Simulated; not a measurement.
# YB6, a composed functional: a self-consistent calculation at fixed positions

Program: an electronic-structure code (development build), plane waves with its own PAW datasets. The cell is a known structure type with other elements put in, at an estimated volume, with no exact symmetry. It was generated, and needn't be a real material.

## Input

Lengths are in Å, energies in eV and positions fractional. Keys for the starting density, mixing and convergence are left out.

```yaml
crystal:
  lattice:
    - [4.08563481, 0.04709561, 0.02569355]
    - [0.04709561, 4.12850336, 0.01968668]
    - [0.02569355, 0.01968668, 4.09088365]
  atoms:
    - { symbol: "Y", position: [0.006284, 0.001405, 0.99901] }
    - { symbol: B, position: [0.204887, 0.496156, 0.501995] }
    - { symbol: B, position: [0.49158, 0.213278, 0.497388] }
    - { symbol: B, position: [0.789958, 0.499095, 0.511788] }
    - { symbol: B, position: [0.50586, 0.797031, 0.496565] }
    - { symbol: B, position: [0.501493, 0.502747, 0.203244] }
    - { symbol: B, position: [0.497006, 0.492299, 0.788645] }
kpoints:
  mp_grid: { grid: [3, 3, 3], shift: [0, 0, 0] }
magnetization:
  spin_polarized: false
scf:
  occupations: { method: fermi_dirac, width: 0.0127 }
hamiltonian:
  pseudopotentials: { kind: paw }
  xc:
    exchange: pbe
    correlation: pbe
    exx: [{ coeff: 0.345, omega: 0.567 }, { coeff: 0.135 }]
basis:
  ecutwfc: 420
```

## Result

The hybrid ran on the mesh above. Its free energy and density were then corrected to a 5×4×5 mesh, by adding the change that a PBE run showed between the two meshes.

- Free energy: -4790.8417 eV per cell, -684.4060 eV per atom (its zero depends on the PAW datasets)
- Valence electrons: 29
- k-points at the start of the run: 14
- Spin: not polarised

Electrons near each atom are the smooth valence density's integral over a sphere (radii in Å: Y 1.40, B 1.15). The spheres may overlap, only waves up to 11 Å⁻¹ are summed, and the values aren't ionic charges.

| Atom | Electrons |
|---|---|
| Y 1 | 8.67 |
| B 2 | 3.76 |
| B 3 | 3.81 |
| B 4 | 3.79 |
| B 5 | 3.65 |
| B 6 | 3.70 |
| B 7 | 3.83 |

Long-wave Fourier components of the smooth valence density, as its integral over the cell times exp(-iG·r), in electrons:

| h k l | d, Å | Re | Im |
|---|---|---|---|
| 0 1 0 | 4.128 | -0.15 | -0.23 |
| 0 0 1 | 4.090 | -0.13 | 0.18 |
| 1 0 0 | 4.085 | -0.12 | -0.31 |
| 1 1 0 | 2.937 | 6.19 | -0.18 |
| 0 1 1 | 2.919 | 6.38 | -0.12 |
| 1 0 1 | 2.908 | 6.18 | -0.10 |
| 0 1 -1 | 2.892 | 6.10 | 0.17 |
| 1 0 -1 | 2.873 | 6.16 | -0.28 |
| 1 -1 0 | 2.871 | 6.28 | -0.23 |
| 1 1 1 | 2.404 | 5.49 | -0.15 |
| 1 1 -1 | 2.368 | 5.39 | -0.23 |
| 1 -1 1 | 2.352 | 5.16 | -0.05 |
| 1 -1 -1 | 2.347 | 4.94 | -0.12 |
| 0 2 0 | 2.064 | 4.44 | 0.11 |

This state isn't known to be the ground state.
